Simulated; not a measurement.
# Cd4As4Zr4, r2SCAN: a self-consistent calculation at fixed positions

Program: an electronic-structure code (development build), plane waves with its own PAW datasets. The cell is a known structure type with other elements put in, at an estimated volume. It was generated, and needn't be a real material.

## Input

Lengths are in Å, energies in eV and positions fractional. Keys for the starting density, mixing and convergence are left out.

```yaml
crystal:
  lattice:
    - [7.376978, 0.0, 0.0]
    - [0.0, 4.353547, 0.0]
    - [0.0, 0.0, 7.832684]
  atoms:
    - { symbol: Cd, position: [0.3498, 0.75, 0.0745] }
    - { symbol: Cd, position: [0.1502, 0.25, 0.5745] }
    - { symbol: Cd, position: [0.8498, 0.75, 0.4255] }
    - { symbol: Cd, position: [0.6502, 0.25, 0.9255] }
    - { symbol: As, position: [0.7209, 0.75, 0.1092] }
    - { symbol: As, position: [0.7791, 0.25, 0.6092] }
    - { symbol: As, position: [0.2209, 0.75, 0.3908] }
    - { symbol: As, position: [0.2791, 0.25, 0.8908] }
    - { symbol: Zr, position: [0.4839, 0.75, 0.6732] }
    - { symbol: Zr, position: [0.0161, 0.25, 0.1732] }
    - { symbol: Zr, position: [0.9839, 0.75, 0.8268] }
    - { symbol: Zr, position: [0.5161, 0.25, 0.3268] }
kpoints:
  mp_grid: { grid: [3, 4, 3], shift: [0.5, 0.5, 0.5] }
magnetization:
  spin_polarized: false
scf:
  occupations: { method: fermi_dirac }
  lower_state_search: "off"
hamiltonian:
  pseudopotentials: { kind: paw }
  xc: r2scan
basis:
  ecutwfc: 500
```

## Result

- Free energy: -69312.8306 eV per cell, -5776.0692 eV per atom (its zero depends on the PAW datasets)
- Energy extrapolated to zero smearing: -69312.6821 eV per cell
- Valence electrons: 188
- k-points at the start of the run: 8
- Spin: not polarised

Electrons near each atom are the smooth valence density's integral over a sphere (radii in Å: Cd 1.40, As 1.40, Zr 1.40). The spheres may overlap, only waves up to 11 Å⁻¹ are summed, and the values aren't ionic charges.

| Atom | Electrons |
|---|---|
| Cd 1 | 18.93 |
| Cd 2 | 18.93 |
| Cd 3 | 18.93 |
| Cd 4 | 18.93 |
| As 5 | 14.19 |
| As 6 | 14.19 |
| As 7 | 14.19 |
| As 8 | 14.19 |
| Zr 9 | 9.84 |
| Zr 10 | 9.84 |
| Zr 11 | 9.84 |
| Zr 12 | 9.84 |

Long-wave Fourier components of the smooth valence density, as its integral over the cell times exp(-iG·r), in electrons:

| h k l | d, Å | Re | Im |
|---|---|---|---|
| 1 0 1 | 5.370 | -26.4 | 0.00 |
| 1 0 -1 | 5.370 | -26.4 | 0.00 |
| 0 0 2 | 3.916 | 29.0 | 0.00 |
| 0 1 1 | 3.805 | 30.7 | 0.00 |
| 0 1 -1 | 3.805 | -30.7 | 0.00 |
| 2 0 0 | 3.688 | -32.9 | 0.00 |
| 1 0 2 | 3.459 | 1.63 | 0.00 |
| 1 0 -2 | 3.459 | -1.63 | 0.00 |
| 1 1 1 | 3.382 | 7.62 | 0.00 |
| 1 1 -1 | 3.382 | 7.62 | 0.00 |
| 1 -1 1 | 3.382 | -7.62 | 0.00 |
| 1 -1 -1 | 3.382 | -7.62 | 0.00 |
| 2 0 1 | 3.337 | 10.3 | 0.00 |
| 2 0 -1 | 3.337 | -10.3 | 0.00 |

This state isn't known to be the ground state.
